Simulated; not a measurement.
# Os4Ba, LDA: a self-consistent calculation at fixed positions

Program: an electronic-structure code (development build), plane waves with its own PAW datasets. The cell is a known structure type with other elements put in, at an estimated volume. It was generated, and needn't be a real material.

## Input

Lengths are in Å, energies in eV and positions fractional. Keys for the starting density, mixing and convergence are left out.

```yaml
crystal:
  lattice:
    - [0.0, 4.30440507, 0.0]
    - [4.30440507, 0.0, 0.0]
    - [2.15220204, 2.15220204, -5.10204153]
  atoms:
    - { symbol: Os, position: [0.75, 0.25, 0.5], spin: 2, spin_axis: [-0.80337, -0.57538, -0.15341] }
    - { symbol: Os, position: [0.25, 0.75, 0.5], spin: 2, spin_axis: [-0.58933, -0.72693, 0.3525] }
    - { symbol: Os, position: [0.377, 0.377, 0.246], spin: 2, spin_axis: [-0.01747, 0.99839, -0.05405] }
    - { symbol: Os, position: [0.623, 0.623, 0.754], spin: 2, spin_axis: [0.74155, 0.13016, 0.65815] }
    - { symbol: Ba, position: [0.0, 0.0, 0.0] }
kpoints:
  mp_grid: { grid: [5, 5, 4], shift: [0.0, 0.0, 0.0] }
magnetization:
  noncollinear: true
  spin_orbit: false
scf:
  occupations: { method: fermi_dirac }
hamiltonian:
  pseudopotentials: { kind: paw }
  xc: lda
basis:
  ecutwfc: 420
```

## Result

- Free energy: -50250.4112 eV per cell, -10050.0822 eV per atom (its zero depends on the PAW datasets)
- Energy extrapolated to zero smearing: -50250.3120 eV per cell
- Valence electrons: 74
- k-points at the start of the run: 100
- Spin: spinor wavefunctions, with every site's spin moment under 0.01 μB

Electrons near each atom are the smooth valence density's integral over a sphere (radii in Å: Os 1.40, Ba 1.40). The spheres may overlap, only waves up to 11 Å⁻¹ are summed, and the values aren't ionic charges.

| Atom | Electrons |
|---|---|
| Os 1 | 15.06 |
| Os 2 | 15.06 |
| Os 3 | 15.20 |
| Os 4 | 15.20 |
| Ba 5 | 7.56 |

Long-wave Fourier components of the smooth valence density, as its integral over the cell times exp(-iG·r), in electrons:

| h k l | d, Å | Re | Im |
|---|---|---|---|
| 0 0 1 | 5.102 | -18.5 | 0.00 |
| 0 1 0 | 3.966 | -11.1 | 0.00 |
| 0 1 1 | 3.966 | -11.1 | 0.00 |
| 1 0 0 | 3.966 | -11.1 | 0.00 |
| 1 0 1 | 3.966 | -11.1 | 0.00 |
| 1 1 1 | 3.044 | 3.50 | 0.00 |
| 1 -1 0 | 3.044 | 3.50 | 0.00 |
| 0 1 2 | 2.669 | 13.5 | 0.00 |
| 0 1 -1 | 2.669 | 13.5 | 0.00 |
| 1 0 2 | 2.669 | 13.5 | 0.00 |
| 1 0 -1 | 2.669 | 13.5 | 0.00 |
| 1 1 2 | 2.614 | 18.3 | 0.00 |
| 1 -1 1 | 2.614 | 18.3 | 0.00 |
| 1 -1 -1 | 2.614 | 18.3 | 0.00 |

This state isn't known to be the ground state.
